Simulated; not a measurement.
# IClO4, BLYP: a self-consistent calculation at fixed positions

Program: an electronic-structure code (development build), plane waves with its own PAW datasets. The cell is disordered. It was generated, and needn't be a real material.

## Input

Lengths are in Å, energies in eV and positions fractional. Keys for the starting density, mixing and convergence are left out.

```yaml
crystal:
  lattice:
    - [4.758422, -0.224093, -0.255283]
    - [-0.651317, 6.097157, -0.406785]
    - [-0.465255, -0.700775, 4.881591]
  atoms:
    - { symbol: I, position: [0.890356, 0.527545, 0.204662] }
    - { symbol: Cl, position: [0.294566, 0.110757, 0.052411] }
    - { symbol: O, position: [0.329359, 0.63364, 0.823352] }
    - { symbol: O, position: [0.83631, 0.036151, 0.340588] }
    - { symbol: O, position: [0.553434, 0.319009, 0.606636] }
    - { symbol: O, position: [0.391716, 0.908689, 0.521593] }
kpoints:
  mp_grid: { grid: [4, 3, 4], shift: [0.0, 0.0, 0.5] }
magnetization:
  spin_polarized: false
scf:
  occupations: { method: fermi_dirac }
  lower_state_search: "off"
hamiltonian:
  pseudopotentials: { kind: paw }
  xc: blyp
basis:
  ecutwfc: 420
```

## Result

- Free energy: -10870.6331 eV per cell, -1811.7722 eV per atom (its zero depends on the PAW datasets)
- Energy extrapolated to zero smearing: -10870.4298 eV per cell
- Valence electrons: 48
- k-points at the start of the run: 24
- Spin: not polarised

Electrons near each atom are the smooth valence density's integral over a sphere (radii in Å: I 1.40, Cl 1.28, O 0.95). The spheres may overlap, only waves up to 11 Å⁻¹ are summed, and the values aren't ionic charges.

| Atom | Electrons |
|---|---|
| I 1 | 14.57 |
| Cl 2 | 5.78 |
| O 3 | 5.08 |
| O 4 | 5.08 |
| O 5 | 5.08 |
| O 6 | 5.05 |

Long-wave Fourier components of the smooth valence density, as its integral over the cell times exp(-iG·r), in electrons:

| h k l | d, Å | Re | Im |
|---|---|---|---|
| 0 1 0 | 5.927 | -5.63 | -0.38 |
| 0 0 1 | 4.784 | -1.17 | -10.1 |
| 1 0 0 | 4.645 | -0.09 | 1.73 |
| 0 1 -1 | 4.204 | -5.87 | -1.77 |
| 1 -1 0 | 4.028 | -10.5 | -9.42 |
| 1 0 -1 | 3.667 | -6.13 | 11.4 |
| 0 1 1 | 3.376 | -6.85 | 3.21 |
| 1 1 0 | 3.371 | -3.32 | -4.27 |
| 1 1 -1 | 3.156 | -0.98 | -15.5 |
| 1 -1 -1 | 3.082 | 7.90 | -4.89 |
| 1 -1 1 | 3.080 | -3.93 | 1.41 |
| 1 0 1 | 3.076 | 16.7 | -17.3 |
| 0 2 0 | 2.963 | 12.2 | -5.53 |
| 0 2 -1 | 2.813 | 5.56 | 2.86 |

This state isn't known to be the ground state.
